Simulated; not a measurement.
# Li5O6Re, a composed functional: a self-consistent calculation at fixed positions

Program: an electronic-structure code (development build), plane waves with its own PAW datasets. The cell matches entry 1535231 of the Crystallography Open Database, at 1.037 times its volume per atom.

## Input

Lengths are in Å, energies in eV and positions fractional. Keys for the starting density, mixing and convergence are left out.

```yaml
crystal:
  lattice:
    - [2.56489697, 4.41906863, 0.0]
    - [2.56489697, -4.41906863, 0.0]
    - [1.76114929, 0.0, -4.77637979]
  atoms:
    - { symbol: Li, position: [0.6686, 0.3314, 0.0] }
    - { symbol: Li, position: [0.3314, 0.6686, 0.0] }
    - { symbol: Li, position: [0.8238, 0.1762, 0.5] }
    - { symbol: Li, position: [0.1762, 0.8238, 0.5] }
    - { symbol: O, position: [0.6184, 0.9228, 0.2361] }
    - { symbol: O, position: [0.0772, 0.3816, 0.7639] }
    - { symbol: O, position: [0.3816, 0.0772, 0.7639] }
    - { symbol: O, position: [0.9228, 0.6184, 0.2361] }
    - { symbol: O, position: [0.7756, 0.7756, 0.7723] }
    - { symbol: O, position: [0.2244, 0.2244, 0.2277] }
    - { symbol: Li, position: [0.5, 0.5, 0.5] }
    - { symbol: Re, position: [0.0, 0.0, 0.0] }
kpoints:
  mp_grid: { grid: [4, 4, 4], shift: [0.0, 0.0, 0.0] }
magnetization:
  spin_polarized: false
scf:
  occupations: { method: fermi_dirac, width: 0.1414 }
  lower_state_search: "off"
hamiltonian:
  pseudopotentials: { kind: paw }
  xc:
    exchange: { pbe: { weight: 1.0, kappa: 0.732, mu: 0.2108 } }
    correlation: pbesol
basis:
  ecutwfc: 420
```

## Result

- Free energy: -15307.5607 eV per cell, -1275.6301 eV per atom (its zero depends on the PAW datasets)
- Energy extrapolated to zero smearing: -15307.5602 eV per cell
- Valence electrons: 66
- k-points at the start of the run: 24
- Spin: not polarised

Electrons near each atom are the smooth valence density's integral over a sphere (radii in Å: Li 1.40, O 0.95, Re 1.40). The spheres may overlap, only waves up to 11 Å⁻¹ are summed, and the values aren't ionic charges.

| Atom | Electrons |
|---|---|
| Li 1 | 3.42 |
| Li 2 | 3.42 |
| Li 3 | 3.28 |
| Li 4 | 3.28 |
| O 5 | 5.73 |
| O 6 | 5.73 |
| O 7 | 5.73 |
| O 8 | 5.73 |
| O 9 | 5.73 |
| O 10 | 5.73 |
| Li 11 | 3.34 |
| Re 12 | 14.76 |

Long-wave Fourier components of the smooth valence density, as its integral over the cell times exp(-iG·r), in electrons:

| h k l | d, Å | Re | Im |
|---|---|---|---|
| 0 0 1 | 4.776 | 12.3 | 0.00 |
| 1 -1 0 | 4.419 | 11.4 | 0.00 |
| 0 1 0 | 4.227 | 11.3 | 0.00 |
| 1 0 0 | 4.227 | 11.3 | 0.00 |
| 0 1 1 | 3.788 | 9.84 | 0.00 |
| 1 0 1 | 3.788 | 9.84 | 0.00 |
| 1 -1 1 | 3.244 | 7.62 | 0.00 |
| 1 -1 -1 | 3.244 | 7.62 | 0.00 |
| 0 1 -1 | 2.775 | 4.57 | 0.00 |
| 1 0 -1 | 2.775 | 4.57 | 0.00 |
| 1 1 1 | 2.529 | 3.96 | 0.00 |
| 1 -2 0 | 2.513 | 4.09 | 0.00 |
| 2 -1 0 | 2.513 | 4.09 | 0.00 |
| 0 1 2 | 2.417 | 1.42 | 0.00 |

This state isn't known to be the ground state.
